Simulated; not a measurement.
# Sr2SbMnO6F, PBE: a self-consistent calculation at fixed positions

Program: an electronic-structure code (development build), plane waves with its own PAW datasets. The cell is a crystal's, with a point defect. It was generated, and needn't be a real material.

## Input

Lengths are in Å, energies in eV and positions fractional. Keys for the starting density, mixing and convergence are left out.

```yaml
crystal:
  lattice:
    - [-0.028541, 5.550595, 0.006221]
    - [5.645809, -0.028541, 0.013205]
    - [2.799029, 2.756502, -4.066517]
  atoms:
    - { symbol: Sr, position: [0.259512, 0.761391, 0.480049] }
    - { symbol: Sr, position: [0.749464, 0.243281, 0.498673] }
    - { symbol: Sb, position: [0.998769, 0.000598, 0.997812] }
    - { symbol: Mn, position: [0.49306, 0.49507, 0.010078] }
    - { symbol: O, position: [0.769653, 0.769672, 0.464247] }
    - { symbol: O, position: [0.231371, 0.2376, 0.536654] }
    - { symbol: O, position: [0.261759, 0.266737, 0.955174] }
    - { symbol: O, position: [0.270017, 0.784353, 0.946871] }
    - { symbol: O, position: [0.786498, 0.781294, 0.953641] }
    - { symbol: O, position: [0.769336, 0.267899, 0.958236] }
    - { symbol: F, position: [0.600889, 0.801566, 0.585917] }
kpoints:
  mp_grid: { grid: [4, 4, 5], shift: [0.0, 0.5, 0.0] }
magnetization:
  spin_polarized: false
scf:
  occupations: { method: fermi_dirac }
  lower_state_search: "off"
hamiltonian:
  pseudopotentials: { kind: paw }
  xc: pbe
basis:
  ecutwfc: 420
```

## Result

- Free energy: -21667.9191 eV per cell, -1969.8108 eV per atom (its zero depends on the PAW datasets)
- Energy extrapolated to zero smearing: -21667.8056 eV per cell
- Valence electrons: 93
- k-points at the start of the run: 40
- Spin: not polarised

Electrons near each atom are the smooth valence density's integral over a sphere (radii in Å: Sr 1.40, Sb 1.40, Mn 1.40, O 0.95, F 0.96). The spheres may overlap, only waves up to 11 Å⁻¹ are summed, and the values aren't ionic charges.

| Atom | Electrons |
|---|---|
| Sr 1 | 8.08 |
| Sr 2 | 8.07 |
| Sb 3 | 14.67 |
| Mn 4 | 15.04 |
| O 5 | 7.98 |
| O 6 | 5.77 |
| O 7 | 5.76 |
| O 8 | 5.78 |
| O 9 | 5.78 |
| O 10 | 5.73 |
| F 11 | 8.49 |

Long-wave Fourier components of the smooth valence density, as its integral over the cell times exp(-iG·r), in electrons:

| h k l | d, Å | Re | Im |
|---|---|---|---|
| 0 1 0 | 4.652 | 3.65 | 4.83 |
| 0 1 1 | 4.631 | -3.77 | -3.06 |
| 1 0 0 | 4.593 | -4.36 | 2.68 |
| 1 0 1 | 4.583 | 3.04 | -4.67 |
| 0 0 1 | 4.076 | 15.4 | 7.70 |
| 1 -1 0 | 3.978 | 22.1 | 5.67 |
| 1 1 1 | 3.938 | 26.2 | 0.42 |
| 1 -1 1 | 2.849 | 15.1 | -3.75 |
| 1 -1 -1 | 2.845 | 19.8 | -5.07 |
| 1 1 0 | 2.839 | 14.5 | -2.14 |
| 1 1 2 | 2.825 | 14.0 | 3.38 |
| 0 2 1 | 2.823 | 20.0 | -4.28 |
| 2 0 1 | 2.775 | 19.0 | 4.96 |
| 0 1 -1 | 2.453 | -2.98 | -5.66 |

This state isn't known to be the ground state.
